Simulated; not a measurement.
# Cu2Sc2O4, r2SCAN +U: a self-consistent calculation at fixed positions

Program: an electronic-structure code (development build), plane waves with its own PAW datasets. The cell is strained, with displaced atoms. It was generated, and needn't be a real material.

## Input

Lengths are in Å, energies in eV and positions fractional. Keys for the starting density, mixing and convergence are left out.

```yaml
crystal:
  lattice:
    - [1.786844, 2.667318, 0.041771]
    - [-1.681278, 2.60637, -0.018118]
    - [0.212242, 0.048395, 11.398763]
  atoms:
    - { symbol: Cu, position: [0.33161, 0.343176, 0.256385] }
    - { symbol: Cu, position: [0.654469, 0.625431, 0.752055] }
    - { symbol: Sc, position: [0.013078, 0.99053, 0.999627] }
    - { symbol: Sc, position: [0.966414, 0.00189, 0.496912] }
    - { symbol: O, position: [0.329419, 0.337272, 0.092591] }
    - { symbol: O, position: [0.643699, 0.74225, 0.586392] }
    - { symbol: O, position: [0.406496, 0.30381, 0.420523] }
    - { symbol: O, position: [0.716887, 0.631408, 0.916751] }
kpoints:
  mp_grid: { grid: [6, 6, 2], shift: [0.5, 0.0, 0.5] }
magnetization:
  spin_polarized: false
scf:
  occupations: { method: gaussian, width: 0.2631 }
hamiltonian:
  pseudopotentials: { kind: paw }
  xc: r2scan
  hubbard:
    projectors: all-electron-ortho-atomic
    sites: [{ species: Cu, l: d, u_eff: 5.13 }]
basis:
  ecutwfc: 500
```

## Result

- Free energy: -19825.7904 eV per cell, -2478.2238 eV per atom (its zero depends on the PAW datasets)
- Energy extrapolated to zero smearing: -19825.7904 eV per cell
- Valence electrons: 84
- k-points at the start of the run: 36
- Spin: not polarised

Electrons near each atom are the smooth valence density's integral over a sphere (radii in Å: Cu 1.40, Sc 1.40, O 0.95). The spheres may overlap, only waves up to 11 Å⁻¹ are summed, and the values aren't ionic charges.

| Atom | Electrons |
|---|---|
| Cu 1 | 18.82 |
| Cu 2 | 18.70 |
| Sc 3 | 9.99 |
| Sc 4 | 10.39 |
| O 5 | 5.77 |
| O 6 | 5.80 |
| O 7 | 5.82 |
| O 8 | 5.80 |

Eigenvalues of the Hubbard occupation matrices (for one spin):

- Cu 1 3d: 0.90 1.00 1.00 1.00 1.00
- Cu 2 3d: 0.91 1.00 1.00 1.00 1.00

Long-wave Fourier components of the smooth valence density, as its integral over the cell times exp(-iG·r), in electrons:

| h k l | d, Å | Re | Im |
|---|---|---|---|
| 0 0 1 | 11.393 | -0.71 | -0.24 |
| 0 0 2 | 5.697 | -6.06 | 1.65 |
| 0 0 3 | 3.798 | 0.33 | -0.41 |
| 1 0 0 | 2.946 | -12.7 | 1.63 |
| 1 0 1 | 2.877 | -28.2 | -1.52 |
| 0 0 4 | 2.848 | 31.0 | -1.52 |
| 0 1 0 | 2.847 | -12.9 | -1.75 |
| 1 0 -1 | 2.829 | 34.5 | -1.31 |
| 0 1 -1 | 2.778 | 26.6 | 2.48 |
| 0 1 1 | 2.746 | -32.1 | -1.32 |
| 1 0 2 | 2.655 | 19.9 | 2.11 |
| 1 1 0 | 2.635 | -6.37 | 1.23 |
| 1 0 -2 | 2.581 | 22.3 | 2.21 |
| 0 1 -2 | 2.572 | 23.2 | 3.85 |

This state isn't known to be the ground state.
